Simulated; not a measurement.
# SrO6GeTe, PBE: a self-consistent calculation at fixed positions

Program: an electronic-structure code (development build), plane waves with its own PAW datasets. The cell matches entry 1522217 of the Crystallography Open Database, at 1.046 times its volume per atom.

## Input

Lengths are in Å, energies in eV and positions fractional. Keys for the starting density, mixing and convergence are left out.

```yaml
crystal:
  lattice:
    - [2.570757, 4.452681, 0.0]
    - [-2.570757, 4.452681, 0.0]
    - [0.0, 0.0, 5.484858]
  atoms:
    - { symbol: Sr, position: [0.0, 0.0, 0.0] }
    - { symbol: O, position: [0.38, 0.625, 0.3111] }
    - { symbol: O, position: [0.995, 0.38, 0.3111] }
    - { symbol: O, position: [0.625, 0.995, 0.3111] }
    - { symbol: O, position: [0.995, 0.625, 0.6889] }
    - { symbol: O, position: [0.625, 0.38, 0.6889] }
    - { symbol: O, position: [0.38, 0.995, 0.6889] }
    - { symbol: Ge, position: [0.6667, 0.6666, 0.5] }
    - { symbol: Te, position: [0.3333, 0.3334, 0.5] }
kpoints:
  mp_grid: { grid: [4, 4, 4], shift: [0.0, 0.0, 0.5] }
magnetization:
  spin_polarized: false
scf:
  occupations: { method: methfessel_paxton, width: 0.0231 }
  lower_state_search: "off"
hamiltonian:
  pseudopotentials: { kind: paw }
  xc: pbe
basis:
  ecutwfc: 420
```

## Result

- Free energy: -18224.7754 eV per cell, -2024.9750 eV per atom (its zero depends on the PAW datasets)
- Energy extrapolated to zero smearing: -18224.7754 eV per cell
- Valence electrons: 76
- k-points at the start of the run: 20
- Spin: not polarised

Electrons near each atom are the smooth valence density's integral over a sphere (radii in Å: Sr 1.40, O 0.95, Ge 1.40, Te 1.40). The spheres may overlap, only waves up to 11 Å⁻¹ are summed, and the values aren't ionic charges.

| Atom | Electrons |
|---|---|
| Sr 1 | 7.99 |
| O 2 | 5.78 |
| O 3 | 5.78 |
| O 4 | 5.78 |
| O 5 | 5.78 |
| O 6 | 5.78 |
| O 7 | 5.78 |
| Ge 8 | 14.48 |
| Te 9 | 15.30 |

Long-wave Fourier components of the smooth valence density, as its integral over the cell times exp(-iG·r), in electrons:

| h k l | d, Å | Re | Im |
|---|---|---|---|
| 0 0 1 | 5.485 | -30.0 | 0.00 |
| 0 1 0 | 4.453 | -9.52 | 0.12 |
| 1 0 0 | 4.453 | -9.51 | 0.12 |
| 1 1 0 | 4.453 | -9.51 | -0.12 |
| 0 1 1 | 3.457 | 17.1 | -0.21 |
| 0 1 -1 | 3.457 | 17.1 | -0.21 |
| 1 0 1 | 3.457 | 17.1 | -0.21 |
| 1 0 -1 | 3.457 | 17.1 | -0.21 |
| 1 1 1 | 3.457 | 17.1 | 0.21 |
| 1 1 -1 | 3.457 | 17.1 | 0.21 |
| 0 0 2 | 2.742 | 3.43 | 0.00 |
| 1 -1 0 | 2.571 | 9.14 | 0.00 |
| 1 2 0 | 2.571 | 9.14 | 0.00 |
| 2 1 0 | 2.571 | 9.14 | 0.00 |

This state isn't known to be the ground state.
